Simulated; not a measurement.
# C2OH3Cl, PBE: a self-consistent calculation at fixed positions

Program: an electronic-structure code (development build), plane waves with its own PAW datasets. The system is an isolated atom, molecule or cluster in a periodic box.

## Input

Lengths are in Å, energies in eV and positions fractional. Keys for the starting density, mixing and convergence are left out.

```yaml
crystal:
  lattice:
    - [11.257976, 0.0, 0.0]
    - [0.0, 11.192096, 0.0]
    - [0.0, 0.0, 11.054345]
  atoms:
    - { symbol: C, position: [0.448385029, 0.552749467, 0.546008498] }
    - { symbol: C, position: [0.523509928, 0.477109226, 0.456678571] }
    - { symbol: O, position: [0.503694047, 0.364920164, 0.447404074] }
    - { symbol: H, position: [0.443309963, 0.505201997, 0.630532492] }
    - { symbol: H, position: [0.493444997, 0.635079836, 0.556231771] }
    - { symbol: H, position: [0.362784694, 0.562605515, 0.50613248] }
    - { symbol: Cl, position: [0.637215306, 0.544240614, 0.369467508] }
kpoints:
  mp_grid: { grid: [1, 1, 1], shift: [0.0, 0.0, 0.0] }
magnetization:
  spin_polarized: false
scf:
  occupations: { method: fermi_dirac }
  lower_state_search: "off"
hamiltonian:
  pseudopotentials: { kind: paw }
  xc: pbe
basis:
  ecutwfc: 420
```

## Result

- Free energy: -2196.4437 eV per cell, -313.7777 eV per atom (its zero depends on the PAW datasets)
- Energy extrapolated to zero smearing: -2196.4437 eV per cell
- Valence electrons: 24
- k-points at the start of the run: 1
- Spin: not polarised

Electrons near each atom are the smooth valence density's integral over a sphere (radii in Å: C 1.06, O 0.95, H 0.66, Cl 1.28). The spheres may overlap, only waves up to 11 Å⁻¹ are summed, and the values aren't ionic charges.

| Atom | Electrons |
|---|---|
| C 1 | 4.67 |
| C 2 | 4.66 |
| O 3 | 5.80 |
| H 4 | 0.88 |
| H 5 | 0.91 |
| H 6 | 0.89 |
| Cl 7 | 6.32 |

Long-wave Fourier components of the smooth valence density, as its integral over the cell times exp(-iG·r), in electrons:

| h k l | d, Å | Re | Im |
|---|---|---|---|
| 1 0 0 | 11.258 | -20.1 | 3.48 |
| 0 1 0 | 11.192 | -20.1 | -0.95 |
| 0 0 1 | 11.054 | -20.0 | -5.72 |
| 1 1 0 | 7.937 | 16.1 | -1.42 |
| 1 -1 0 | 7.937 | 17.0 | -4.90 |
| 1 0 1 | 7.888 | 21.4 | 2.09 |
| 1 0 -1 | 7.888 | 12.8 | -5.80 |
| 0 1 1 | 7.865 | 15.6 | 6.11 |
| 0 1 -1 | 7.865 | 17.5 | -3.39 |
| 1 1 1 | 6.447 | -16.5 | -2.39 |
| 1 1 -1 | 6.447 | -11.3 | 1.93 |
| 1 -1 1 | 6.447 | -19.3 | -0.53 |
| 1 -1 -1 | 6.447 | -8.81 | 7.73 |
| 2 0 0 | 5.629 | 11.9 | -3.32 |

This state isn't known to be the ground state.
